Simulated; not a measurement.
# O8Nb2La2, a composed functional: a self-consistent calculation at fixed positions

Program: an electronic-structure code (development build), plane waves with its own PAW datasets. The cell matches entry 1528967 of the Crystallography Open Database, at 1.033 times its volume per atom.

## Input

Lengths are in Å, energies in eV and positions fractional. Keys for the starting density, mixing and convergence are left out.

```yaml
crystal:
  lattice:
    - [-0.372312, 0.0, 5.245331]
    - [5.623811, 0.0, 0.0]
    - [2.625749, 5.822877, 2.622666]
  atoms:
    - { symbol: O, position: [0.2738, 0.9335, 0.4178] }
    - { symbol: O, position: [0.8084, 0.6487, 0.4178] }
    - { symbol: O, position: [0.7262, 0.0665, 0.5822] }
    - { symbol: O, position: [0.1916, 0.3513, 0.5822] }
    - { symbol: Nb, position: [0.1453, 0.8953, 0.2094] }
    - { symbol: Nb, position: [0.8547, 0.1047, 0.7906] }
    - { symbol: La, position: [0.6196, 0.3696, 0.2608] }
    - { symbol: La, position: [0.3804, 0.6304, 0.7392] }
    - { symbol: O, position: [0.0119, 0.1887, 0.0756] }
    - { symbol: O, position: [0.4125, 0.7357, 0.0756] }
    - { symbol: O, position: [0.9881, 0.8113, 0.9244] }
    - { symbol: O, position: [0.5875, 0.2643, 0.9244] }
kpoints:
  mp_grid: { grid: [4, 4, 3], shift: [0.0, 0.5, 0.0] }
magnetization:
  spin_polarized: false
scf:
  occupations: { method: fermi_dirac }
  lower_state_search: "off"
hamiltonian:
  pseudopotentials: { kind: paw }
  xc: { exchange: { rpw86: 0.8, b88: 0.2 }, correlation: lda }
basis:
  ecutwfc: 420
```

## Result

- Free energy: -26657.7329 eV per cell, -2221.4777 eV per atom (its zero depends on the PAW datasets)
- Energy extrapolated to zero smearing: -26657.7329 eV per cell
- Valence electrons: 96
- k-points at the start of the run: 24
- Spin: not polarised

Electrons near each atom are the smooth valence density's integral over a sphere (radii in Å: O 0.95, Nb 1.40, La 1.40). The spheres may overlap, only waves up to 11 Å⁻¹ are summed, and the values aren't ionic charges.

| Atom | Electrons |
|---|---|
| O 1 | 5.78 |
| O 2 | 5.78 |
| O 3 | 5.78 |
| O 4 | 5.78 |
| Nb 5 | 12.30 |
| Nb 6 | 12.30 |
| La 7 | 8.12 |
| La 8 | 8.12 |
| O 9 | 5.80 |
| O 10 | 5.80 |
| O 11 | 5.80 |
| O 12 | 5.80 |

Long-wave Fourier components of the smooth valence density, as its integral over the cell times exp(-iG·r), in electrons:

| h k l | d, Å | Re | Im |
|---|---|---|---|
| 0 0 1 | 5.823 | 4.53 | 0.00 |
| 0 1 0 | 5.054 | 12.3 | 0.00 |
| 0 1 1 | 5.054 | 12.3 | 0.00 |
| 1 0 1 | 4.783 | -5.34 | 0.00 |
| 1 0 0 | 4.783 | 5.34 | 0.00 |
| 1 -1 1 | 3.283 | -23.4 | 0.00 |
| 1 -1 -1 | 3.283 | 23.4 | 0.00 |
| 0 1 2 | 3.192 | -4.93 | 0.00 |
| 0 1 -1 | 3.192 | -4.93 | 0.00 |
| 1 1 0 | 3.125 | 24.0 | 0.00 |
| 1 1 2 | 3.125 | -24.0 | 0.00 |
| 1 0 2 | 3.120 | -9.49 | 0.00 |
| 1 0 -1 | 3.120 | 9.49 | 0.00 |
| 0 0 2 | 2.911 | 0.72 | 0.00 |

This state isn't known to be the ground state.
